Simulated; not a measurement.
# LuCsS2, r2SCAN: a self-consistent calculation at fixed positions

Program: an electronic-structure code (development build), plane waves with its own PAW datasets. The cell is a known structure type with other elements put in, then strained and with its atoms displaced. It was generated, and needn't be a real material.

## Input

Lengths are in Å, energies in eV and positions fractional. Keys for the starting density, mixing and convergence are left out.

```yaml
crystal:
  lattice:
    - [4.116972, -0.017472, -0.010706]
    - [-2.073617, 3.596646, 0.038334]
    - [-2.083294, 1.275011, 7.744243]
  atoms:
    - { symbol: Lu, position: [0.487201, 0.483047, 0.502601] }
    - { symbol: Cs, position: [0.98851, 0.996387, 0.996165] }
    - { symbol: S, position: [0.242833, 0.763533, 0.705333] }
    - { symbol: S, position: [0.762386, 0.245404, 0.290119] }
kpoints:
  mp_grid: { grid: [5, 5, 3], shift: [0.0, 0.0, 0.5] }
magnetization:
  spin_polarized: false
scf:
  occupations: { method: gaussian, width: 0.033 }
  lower_state_search: "off"
hamiltonian:
  pseudopotentials: { kind: paw }
  xc: r2scan
basis:
  ecutwfc: 500
```

## Result

- Free energy: -22249.0180 eV per cell, -5562.2545 eV per atom (its zero depends on the PAW datasets)
- Energy extrapolated to zero smearing: -22249.0180 eV per cell
- Valence electrons: 46
- k-points at the start of the run: 38
- Spin: not polarised

Electrons near each atom are the smooth valence density's integral over a sphere (radii in Å: Lu 1.40, Cs 1.40, S 1.32). The spheres may overlap, only waves up to 11 Å⁻¹ are summed, and the values aren't ionic charges.

| Atom | Electrons |
|---|---|
| Lu 1 | 22.61 |
| Cs 2 | 6.73 |
| S 3 | 5.37 |
| S 4 | 5.34 |

Long-wave Fourier components of the smooth valence density, as its integral over the cell times exp(-iG·r), in electrons:

| h k l | d, Å | Re | Im |
|---|---|---|---|
| 0 0 1 | 7.727 | -18.6 | 0.50 |
| 0 0 2 | 3.863 | 17.2 | -0.60 |
| 1 -1 -1 | 3.549 | -13.6 | 0.29 |
| 0 1 0 | 3.535 | -14.1 | -1.90 |
| 1 0 0 | 3.519 | -14.1 | -1.22 |
| 0 1 1 | 3.445 | 15.6 | 1.94 |
| 1 -1 0 | 3.411 | 15.5 | -0.37 |
| 1 0 -1 | 3.397 | 15.5 | 2.15 |
| 1 -1 -2 | 3.067 | 25.6 | 0.03 |
| 1 0 1 | 3.038 | 25.5 | 1.39 |
| 0 1 -1 | 3.026 | 25.3 | 1.87 |
| 0 1 2 | 2.863 | -11.7 | -1.05 |
| 1 -1 1 | 2.817 | -12.1 | 0.94 |
| 1 0 -2 | 2.816 | -11.6 | -1.91 |

This state isn't known to be the ground state.
